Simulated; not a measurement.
# As2Na6, a composed functional: a self-consistent calculation at fixed positions

Program: an electronic-structure code (development build), plane waves with its own PAW datasets. The cell is a known structure type with other elements put in, then strained and with its atoms displaced. It was generated, and needn't be a real material.

## Input

Lengths are in Å, energies in eV and positions fractional. Keys for the starting density, mixing and convergence are left out.

```yaml
crystal:
  lattice:
    - [5.383617, -0.002081, -0.008208]
    - [-2.693611, 4.671082, 0.024054]
    - [-0.014555, 0.040849, 9.567704]
  atoms:
    - { symbol: As, position: [0.349504, 0.67493, 0.262535] }
    - { symbol: As, position: [0.679958, 0.374419, 0.7399] }
    - { symbol: Na, position: [0.029172, 0.996041, 0.25849] }
    - { symbol: Na, position: [0.030922, 0.983899, 0.786562] }
    - { symbol: Na, position: [0.351705, 0.692432, 0.574954] }
    - { symbol: Na, position: [0.658965, 0.349679, 0.075038] }
    - { symbol: Na, position: [0.309146, 0.650457, 0.914236] }
    - { symbol: Na, position: [0.6362, 0.312855, 0.376722] }
kpoints:
  mp_grid: { grid: [4, 4, 2], shift: [0.0, 0.5, 0.5] }
magnetization:
  spin_polarized: false
scf:
  occupations: { method: fermi_dirac }
  lower_state_search: "off"
hamiltonian:
  pseudopotentials: { kind: paw }
  xc: { exchange: r2scan, correlation: pbe }
basis:
  ecutwfc: 500
```

## Result

- Free energy: -18663.5376 eV per cell, -2332.9422 eV per atom (its zero depends on the PAW datasets)
- Energy extrapolated to zero smearing: -18663.5373 eV per cell
- Valence electrons: 84
- k-points at the start of the run: 16
- Spin: not polarised

Electrons near each atom are the smooth valence density's integral over a sphere (radii in Å: As 1.40, Na 1.40). The spheres may overlap, only waves up to 11 Å⁻¹ are summed, and the values aren't ionic charges.

| Atom | Electrons |
|---|---|
| As 1 | 13.91 |
| As 2 | 13.86 |
| Na 3 | 8.22 |
| Na 4 | 8.23 |
| Na 5 | 8.17 |
| Na 6 | 8.19 |
| Na 7 | 8.18 |
| Na 8 | 8.20 |

Long-wave Fourier components of the smooth valence density, as the integral over the cell of the density times exp(-iG·r), in electrons:

| h k l | d, Å | Re | Im |
|---|---|---|---|
| 0 0 1 | 9.567 | 0.64 | -1.75 |
| 0 0 2 | 4.784 | -27.3 | 6.65 |
| 0 1 0 | 4.670 | -14.2 | 3.41 |
| 1 -1 0 | 4.666 | -9.92 | -5.50 |
| 1 0 0 | 4.663 | -14.5 | -2.70 |
| 0 1 1 | 4.211 | 4.29 | -4.38 |
| 1 -1 -1 | 4.205 | -7.14 | -2.92 |
| 1 0 1 | 4.194 | -4.24 | 4.35 |
| 1 0 -1 | 4.189 | 11.5 | -2.80 |
| 0 1 -1 | 4.183 | -6.20 | 1.08 |
| 1 -1 1 | 4.182 | 11.0 | -1.45 |
| 0 1 2 | 3.356 | -7.20 | 3.32 |
| 1 -1 -2 | 3.352 | -8.62 | 4.05 |
| 1 0 2 | 3.342 | -4.09 | 1.58 |

This state isn't known to be the ground state.
